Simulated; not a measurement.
# Fe3As3Mn3, PBE: a self-consistent calculation at fixed positions

Program: an electronic-structure code (development build), plane waves with its own PAW datasets. The cell is strained, with displaced atoms. It was generated, and needn't be a real material.

## Input

Lengths are in Å, energies in eV and positions fractional. Keys for the starting density, mixing and convergence are left out.

```yaml
crystal:
  lattice:
    - [6.354138, -0.223031, 0.076375]
    - [-3.37022, 5.609881, -0.14618]
    - [0.043218, -0.070562, 3.519517]
  atoms:
    - { symbol: Fe, position: [0.234255, 0.996382, 0.992949] }
    - { symbol: Fe, position: [0.7651, 0.766859, 0.982366] }
    - { symbol: Fe, position: [0.993945, 0.258178, 0.969846] }
    - { symbol: As, position: [0.330017, 0.646023, 0.997986] }
    - { symbol: As, position: [0.659788, 0.344992, 0.008148] }
    - { symbol: As, position: [0.996611, 0.994554, 0.535856] }
    - { symbol: Mn, position: [0.566856, 0.986165, 0.479591] }
    - { symbol: Mn, position: [0.405904, 0.422836, 0.491496] }
    - { symbol: Mn, position: [0.97804, 0.585104, 0.524419] }
kpoints:
  mp_grid: { grid: [4, 4, 5], shift: [0.5, 0.5, 0.5] }
magnetization:
  spin_polarized: false
scf:
  occupations: { method: fermi_dirac }
  lower_state_search: "off"
hamiltonian:
  pseudopotentials: { kind: paw }
  xc: pbe
basis:
  ecutwfc: 420
```

## Result

- Free energy: -39703.9726 eV per cell, -4411.5525 eV per atom (its zero depends on the PAW datasets)
- Energy extrapolated to zero smearing: -39703.6157 eV per cell
- Valence electrons: 138
- k-points at the start of the run: 40
- Spin: not polarised

Electrons near each atom are the smooth valence density's integral over a sphere (radii in Å: Fe 1.40, As 1.40, Mn 1.40). The spheres may overlap, only waves up to 11 Å⁻¹ are summed, and the values aren't ionic charges.

| Atom | Electrons |
|---|---|
| Fe 1 | 16.02 |
| Fe 2 | 16.25 |
| Fe 3 | 16.00 |
| As 4 | 14.50 |
| As 5 | 14.42 |
| As 6 | 14.90 |
| Mn 7 | 14.33 |
| Mn 8 | 14.53 |
| Mn 9 | 14.49 |

Long-wave Fourier components of the smooth valence density, as its integral over the cell times exp(-iG·r), in electrons:

| h k l | d, Å | Re | Im |
|---|---|---|---|
| 1 -1 0 | 5.663 | 8.06 | -0.48 |
| 0 1 0 | 5.485 | 2.95 | 2.01 |
| 1 0 0 | 5.332 | 6.86 | 0.24 |
| 0 0 1 | 3.517 | 14.5 | 6.06 |
| 1 -2 0 | 3.268 | 5.99 | -6.29 |
| 2 -1 0 | 3.171 | 9.62 | -1.05 |
| 1 1 0 | 3.077 | 5.49 | -2.25 |
| 1 -1 1 | 3.042 | -0.34 | 3.25 |
| 0 1 -1 | 3.014 | -0.99 | -2.38 |
| 1 -1 -1 | 2.936 | 0.72 | -2.55 |
| 1 0 1 | 2.936 | 1.01 | 8.01 |
| 1 0 -1 | 2.936 | 1.69 | -8.01 |
| 0 1 1 | 2.910 | -2.26 | -0.81 |
| 2 -2 0 | 2.832 | 3.02 | -0.38 |

This state isn't known to be the ground state.
